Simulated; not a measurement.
# Ni4Sc2, PBE: a self-consistent calculation at fixed positions

Program: an electronic-structure code (development build), plane waves with its own PAW datasets. The cell matches entry 1523497 of the Crystallography Open Database, at 1.009 times its volume per atom.

## Input

Lengths are in Å, energies in eV and positions fractional. Keys for the starting density, mixing and convergence are left out.

```yaml
crystal:
  lattice:
    - [0.0, 3.473209, 3.473209]
    - [3.473209, 0.0, 3.473209]
    - [3.473209, 3.473209, 0.0]
  atoms:
    - { symbol: Ni, position: [0.625, 0.625, 0.625] }
    - { symbol: Ni, position: [0.125, 0.625, 0.625] }
    - { symbol: Ni, position: [0.625, 0.625, 0.125] }
    - { symbol: Ni, position: [0.625, 0.125, 0.625] }
    - { symbol: Sc, position: [0.0, 0.0, 0.0] }
    - { symbol: Sc, position: [0.25, 0.25, 0.25] }
kpoints:
  mp_grid: { grid: [5, 5, 5], shift: [0.0, 0.0, 0.0] }
magnetization:
  spin_polarized: false
scf:
  occupations: { method: fermi_dirac }
  lower_state_search: "off"
hamiltonian:
  pseudopotentials: { kind: paw }
  xc: pbe
basis:
  ecutwfc: 420
```

## Result

- Free energy: -27633.7425 eV per cell, -4605.6238 eV per atom (its zero depends on the PAW datasets)
- Energy extrapolated to zero smearing: -27633.6627 eV per cell
- Valence electrons: 94
- k-points at the start of the run: 10
- Spin: not polarised

Electrons near each atom are the smooth valence density's integral over a sphere (radii in Å: Ni 1.38, Sc 1.40). The spheres may overlap, only waves up to 11 Å⁻¹ are summed, and the values aren't ionic charges.

| Atom | Electrons |
|---|---|
| Ni 1 | 17.94 |
| Ni 2 | 17.94 |
| Ni 3 | 17.94 |
| Ni 4 | 17.94 |
| Sc 5 | 9.51 |
| Sc 6 | 9.51 |

Long-wave Fourier components of the smooth valence density, as its integral over the cell times exp(-iG·r), in electrons:

| h k l | d, Å | Re | Im |
|---|---|---|---|
| 0 0 1 | 4.011 | -13.8 | 13.8 |
| 0 1 0 | 4.011 | -13.8 | 13.8 |
| 1 0 0 | 4.011 | -13.8 | 13.8 |
| 1 1 1 | 4.011 | -13.8 | -13.8 |
| 1 1 2 | 2.456 | 10.4 | 0.00 |
| 1 2 1 | 2.456 | 10.4 | 0.00 |
| 1 -1 0 | 2.456 | 10.4 | 0.00 |
| 2 1 1 | 2.456 | 10.4 | 0.00 |
| 0 1 -1 | 2.456 | 10.4 | 0.00 |
| 1 0 -1 | 2.456 | 10.4 | 0.00 |
| 0 1 2 | 2.094 | 19.7 | 19.7 |
| 0 2 1 | 2.094 | 19.7 | 19.7 |
| 1 0 2 | 2.094 | 19.7 | 19.7 |
| 1 2 0 | 2.094 | 19.7 | 19.7 |

This state isn't known to be the ground state.
